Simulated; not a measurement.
# Cd2Cr4O8, PBE +U: a self-consistent calculation at fixed positions

Program: an electronic-structure code (development build), plane waves with its own PAW datasets. The cell matches entry 9012440 of the Crystallography Open Database, at 1.029 times its volume per atom.

## Input

Lengths are in Å, energies in eV and positions fractional. Keys for the starting density, mixing and convergence are left out.

```yaml
crystal:
  lattice:
    - [0.0, 4.32422963, 4.32422963]
    - [4.32422963, 0.0, 4.32422963]
    - [4.32422963, 4.32422963, 0.0]
  atoms:
    - { symbol: Cd, position: [0.0, 0.0, 0.0] }
    - { symbol: Cd, position: [0.25, 0.25, 0.25] }
    - { symbol: Cr, position: [0.625, 0.625, 0.625] }
    - { symbol: Cr, position: [0.125, 0.625, 0.625] }
    - { symbol: Cr, position: [0.625, 0.625, 0.125] }
    - { symbol: Cr, position: [0.625, 0.125, 0.625] }
    - { symbol: O, position: [0.385, 0.385, 0.385] }
    - { symbol: O, position: [0.405, 0.865, 0.865] }
    - { symbol: O, position: [0.385, 0.385, 0.845] }
    - { symbol: O, position: [0.865, 0.405, 0.865] }
    - { symbol: O, position: [0.845, 0.385, 0.385] }
    - { symbol: O, position: [0.865, 0.865, 0.865] }
    - { symbol: O, position: [0.385, 0.845, 0.385] }
    - { symbol: O, position: [0.865, 0.865, 0.405] }
kpoints:
  mp_grid: { grid: [4, 4, 4], shift: [0.0, 0.0, 0.0] }
magnetization:
  spin_polarized: true
scf:
  occupations: { method: fermi_dirac }
hamiltonian:
  pseudopotentials: { kind: paw }
  xc: pbe
  hubbard:
    projectors: all-electron-ortho-atomic
    sites: [{ species: Cr, l: d, u: 5.66, j: 0.89 }]
basis:
  ecutwfc: 420
```

## Result

- Free energy: -34553.2177 eV per cell, -2468.0870 eV per atom (its zero depends on the PAW datasets)
- Energy extrapolated to zero smearing: -34553.2177 eV per cell
- Valence electrons: 144
- k-points at the start of the run: 36 (the crystal's symmetry wasn't imposed)
- Spin: collinear
- Total spin moment of the cell: about 0.0 μB

Electrons near each atom are the smooth valence density's integral over a sphere (radii in Å: Cd 1.40, Cr 1.40, O 0.95). The spheres may overlap, only waves up to 11 Å⁻¹ are summed, and the values aren't ionic charges. The spin moments are the program's own, from other spheres that don't overlap.

| Atom | Electrons | Spin moment, μB |
|---|---|---|
| Cd 1 | 19.29 | 0.00 |
| Cd 2 | 19.29 | 0.00 |
| Cr 3 | 13.49 | -2.50 |
| Cr 4 | 13.49 | -2.50 |
| Cr 5 | 13.49 | 2.50 |
| Cr 6 | 13.49 | 2.50 |
| O 7 | 5.74 | 0.00 |
| O 8 | 5.74 | 0.00 |
| O 9 | 5.74 | 0.00 |
| O 10 | 5.74 | 0.00 |
| O 11 | 5.74 | 0.00 |
| O 12 | 5.74 | 0.00 |
| O 13 | 5.74 | 0.00 |
| O 14 | 5.74 | 0.00 |

Long-wave Fourier components of the smooth valence density, as its integral over the cell times exp(-iG·r), in electrons:

| h k l | d, Å | Re | Im |
|---|---|---|---|
| 0 0 1 | 4.993 | -2.46 | 2.46 |
| 0 1 0 | 4.993 | -2.46 | 2.46 |
| 1 0 0 | 4.993 | -2.46 | 2.46 |
| 1 1 1 | 4.993 | -2.46 | -2.46 |
| 0 1 -1 | 3.058 | 27.8 | 0.00 |
| 1 0 -1 | 3.058 | 27.8 | 0.00 |
| 1 1 2 | 3.058 | 27.8 | 0.00 |
| 1 2 1 | 3.058 | 27.8 | 0.00 |
| 1 -1 0 | 3.058 | 27.8 | 0.00 |
| 2 1 1 | 3.058 | 27.8 | 0.00 |
| 0 1 2 | 2.608 | 23.3 | 23.3 |
| 0 2 1 | 2.608 | 23.3 | 23.3 |
| 1 0 2 | 2.608 | 23.3 | 23.3 |
| 1 1 -1 | 2.608 | 23.3 | -23.3 |

This state isn't known to be the ground state.
